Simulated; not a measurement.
# PbTiO3, PBE0: a self-consistent calculation at fixed positions

Program: an electronic-structure code (development build), plane waves with its own PAW datasets. The cell matches entry 2107527 of the Crystallography Open Database, at 1.029 times its volume per atom.

## Input

Lengths are in Å, energies in eV and positions fractional. Keys for the starting density, mixing and convergence are left out.

```yaml
crystal:
  lattice:
    - [3.98537736, 0.0, 0.0]
    - [0.0, 3.98537736, 0.0]
    - [0.0, 0.0, 4.06503645]
  atoms:
    - { symbol: Pb, position: [0.0, 0.0, 0.0] }
    - { symbol: Ti, position: [0.5, 0.5, 0.523], spin: 1.0 }
    - { symbol: O, position: [0.5, 0.5, 0.066] }
    - { symbol: O, position: [0.5, 0.0, 0.567] }
    - { symbol: O, position: [0.0, 0.5, 0.567] }
kpoints:
  mp_grid: { grid: [3, 3, 3], shift: [0, 0, 0] }
magnetization:
  spin_polarized: true
scf:
  occupations: { method: fermi_dirac, width: 0.0448 }
hamiltonian:
  pseudopotentials: { kind: paw }
  xc: pbe0
basis:
  ecutwfc: 420
```

## Result

The hybrid ran on the mesh above. Its free energy and density were then corrected to a 5×5×5 mesh, by adding the change that a PBE run showed between the two meshes.

- Free energy: -16112.2159 eV per cell, -3222.4432 eV per atom (its zero depends on the PAW datasets)
- Valence electrons: 44
- k-points at the start of the run: 6
- Spin: collinear, with every site's spin moment under 0.01 μB

Electrons near each atom are the smooth valence density's integral over a sphere (radii in Å: Pb 1.40, Ti 1.40, O 0.95). The spheres may overlap, only waves up to 11 Å⁻¹ are summed, and the values aren't ionic charges.

| Atom | Electrons |
|---|---|
| Pb 1 | 11.73 |
| Ti 2 | 11.62 |
| O 3 | 5.71 |
| O 4 | 5.71 |
| O 5 | 5.71 |

Long-wave Fourier components of the smooth valence density, as its integral over the cell times exp(-iG·r), in electrons:

| h k l | d, Å | Re | Im |
|---|---|---|---|
| 0 0 1 | 4.065 | -3.78 | 3.35 |
| 0 1 0 | 3.985 | -4.31 | 0.00 |
| 1 0 0 | 3.985 | -4.31 | 0.00 |
| 0 1 1 | 2.846 | 9.75 | 0.79 |
| 0 1 -1 | 2.846 | 9.75 | -0.79 |
| 1 0 1 | 2.846 | 9.75 | 0.79 |
| 1 0 -1 | 2.846 | 9.75 | -0.79 |
| 1 1 0 | 2.818 | 9.33 | 0.00 |
| 1 -1 0 | 2.818 | 9.33 | 0.00 |
| 1 1 1 | 2.316 | 9.91 | -3.69 |
| 1 1 -1 | 2.316 | 9.91 | 3.69 |
| 1 -1 1 | 2.316 | 9.91 | -3.69 |
| 1 -1 -1 | 2.316 | 9.91 | 3.69 |
| 0 0 2 | 2.033 | 15.3 | -8.34 |

This state isn't known to be the ground state. A hybrid can settle in a wrong state on a partly filled d or f shell, so these values are doubtful.
